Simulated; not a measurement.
# Cu2S8Ir4, PBE +U: a self-consistent calculation at fixed positions

Program: an electronic-structure code (development build), plane waves with its own PAW datasets. The cell is a crystal's, with a point defect. It was generated, and needn't be a real material.

## Input

Lengths are in Å, energies in eV and positions fractional. Keys for the starting density, mixing and convergence are left out.

```yaml
crystal:
  lattice:
    - [0.121251, 4.96535, 4.892005]
    - [4.962737, 0.048086, 4.965169]
    - [5.051424, 5.127201, -0.040601]
  atoms:
    - { symbol: Cu, position: [0.994356, 0.007836, 0.001516], spin: 1.0 }
    - { symbol: Cu, position: [0.248046, 0.246668, 0.255874], spin: 1.0 }
    - { symbol: S, position: [0.622171, 0.628707, 0.63024] }
    - { symbol: Ir, position: [0.127806, 0.62381, 0.627166], spin: 1.0 }
    - { symbol: Ir, position: [0.618142, 0.632794, 0.12342], spin: 1.0 }
    - { symbol: Ir, position: [0.620623, 0.129874, 0.628279], spin: 1.0 }
    - { symbol: S, position: [0.391692, 0.380278, 0.385175] }
    - { symbol: S, position: [0.409498, 0.855687, 0.861988] }
    - { symbol: S, position: [0.385628, 0.380186, 0.848903] }
    - { symbol: S, position: [0.860206, 0.405595, 0.872546] }
    - { symbol: Ir, position: [0.848519, 0.386962, 0.385876], spin: 1.0 }
    - { symbol: S, position: [0.865535, 0.866829, 0.866186] }
    - { symbol: S, position: [0.384348, 0.847313, 0.382818] }
    - { symbol: S, position: [0.862124, 0.866501, 0.411557] }
kpoints:
  mp_grid: { grid: [3, 3, 3], shift: [0.5, 0.0, 0.0] }
magnetization:
  spin_polarized: true
scf:
  occupations: { method: cold, width: 0.0684 }
  lower_state_search: "off"
hamiltonian:
  pseudopotentials: { kind: paw }
  xc: pbe
  hubbard:
    projectors: all-electron-ortho-atomic
    sites:
      - { species: Cu, l: d, u_eff: 5.62 }
      - { species: Ir, l: d, u_eff: 2.97 }
basis:
  ecutwfc: 420
```

## Result

- Free energy: -68198.5212 eV per cell, -4871.3229 eV per atom (its zero depends on the PAW datasets)
- Energy extrapolated to zero smearing: -68198.5209 eV per cell
- Valence electrons: 154
- k-points at the start of the run: 14
- Spin: collinear
- Total spin moment of the cell: about 1.3 μB

Electrons near each atom are the smooth valence density's integral over a sphere (radii in Å: Cu 1.40, S 1.32, Ir 1.40). The spheres may overlap, only waves up to 11 Å⁻¹ are summed, and the values aren't ionic charges. The spin moments are the program's own, from other spheres that don't overlap.

| Atom | Electrons | Spin moment, μB |
|---|---|---|
| Cu 1 | 18.69 | 0.00 |
| Cu 2 | 18.94 | 0.05 |
| S 3 | 5.43 | 0.00 |
| Ir 4 | 16.21 | 0.01 |
| Ir 5 | 16.31 | 0.05 |
| Ir 6 | 16.35 | 0.07 |
| S 7 | 5.54 | 0.02 |
| S 8 | 5.50 | -0.02 |
| S 9 | 5.45 | 0.01 |
| S 10 | 5.46 | 0.01 |
| Ir 11 | 16.14 | 0.71 |
| S 12 | 5.53 | 0.01 |
| S 13 | 5.46 | 0.02 |
| S 14 | 5.43 | 0.01 |

Long-wave Fourier components of the smooth valence density, as its integral over the cell times exp(-iG·r), in electrons:

| h k l | d, Å | Re | Im |
|---|---|---|---|
| 0 0 1 | 5.851 | -5.96 | -7.47 |
| 1 1 1 | 5.789 | -19.8 | -5.71 |
| 0 1 0 | 5.716 | -5.34 | -8.58 |
| 1 0 0 | 5.604 | 6.16 | 6.40 |
| 1 0 1 | 5.018 | 0.53 | 1.05 |
| 1 1 0 | 4.948 | 1.01 | -0.64 |
| 0 1 1 | 4.943 | 1.55 | 18.1 |
| 1 1 2 | 3.598 | 48.3 | -2.06 |
| 0 1 -1 | 3.564 | 31.5 | 1.18 |
| 1 2 1 | 3.510 | 47.7 | -0.85 |
| 1 0 -1 | 3.484 | 15.3 | -0.07 |
| 2 1 1 | 3.483 | 31.5 | 0.21 |
| 1 -1 0 | 3.449 | 15.3 | -0.12 |
| 1 0 2 | 3.071 | 18.4 | 29.5 |

This state isn't known to be the ground state.
